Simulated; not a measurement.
# Ce2, a composed functional: a self-consistent calculation at fixed positions

Program: an electronic-structure code (development build), plane waves with its own PAW datasets. The cell is a known structure type with other elements put in, at an estimated volume. It was generated, and needn't be a real material.

## Input

Lengths are in Å, energies in eV and positions fractional. Keys for the starting density, mixing and convergence are left out.

```yaml
crystal:
  lattice:
    - [3.768854, 0.0, 0.0]
    - [-1.884427, 3.263929, 0.0]
    - [0.0, 0.0, 5.960342]
  atoms:
    - { symbol: Ce, position: [0.33333, 0.66667, 0.25] }
    - { symbol: Ce, position: [0.66666, 0.33333, 0.75] }
kpoints:
  mp_grid: { grid: [6, 6, 3], shift: [0.0, 0.0, 0.0] }
magnetization:
  spin_polarized: false
scf:
  occupations: { method: fermi_dirac, width: 0.03 }
  lower_state_search: "off"
hamiltonian:
  pseudopotentials: { kind: paw }
  xc: { exchange: { b88: 0.2, rpbe: 0.8 }, correlation: pbesol }
basis:
  ecutwfc: 420
```

## Result

- Free energy: -13198.4386 eV per cell, -6599.2193 eV per atom (its zero depends on the PAW datasets)
- Energy extrapolated to zero smearing: -13198.4180 eV per cell
- Valence electrons: 24
- k-points at the start of the run: 14
- Spin: not polarised

Electrons near each atom are the smooth valence density's integral over a sphere (radii in Å: Ce 1.40). The spheres may overlap, only waves up to 11 Å⁻¹ are summed, and the values aren't ionic charges.

| Atom | Electrons |
|---|---|
| Ce 1 | 9.33 |
| Ce 2 | 9.33 |

Long-wave Fourier components of the smooth valence density, as its integral over the cell times exp(-iG·r), in electrons:

| h k l | d, Å | Re | Im |
|---|---|---|---|
| 0 1 0 | 3.264 | -5.20 | 0.00 |
| 1 0 0 | 3.264 | -5.20 | 0.00 |
| 1 -1 0 | 3.264 | -5.20 | 0.00 |
| 0 0 2 | 2.980 | -8.88 | 0.00 |
| 0 1 1 | 2.863 | 7.20 | 0.00 |
| 0 1 -1 | 2.863 | -7.20 | 0.00 |
| 1 0 1 | 2.863 | -7.20 | 0.00 |
| 1 0 -1 | 2.863 | 7.20 | 0.00 |
| 1 -1 1 | 2.863 | 7.20 | 0.00 |
| 1 -1 -1 | 2.863 | -7.20 | 0.00 |
| 0 1 2 | 2.201 | 2.31 | 0.00 |
| 0 1 -2 | 2.201 | 2.31 | 0.00 |
| 1 0 2 | 2.201 | 2.31 | 0.00 |
| 1 0 -2 | 2.201 | 2.31 | 0.00 |

This state isn't known to be the ground state.
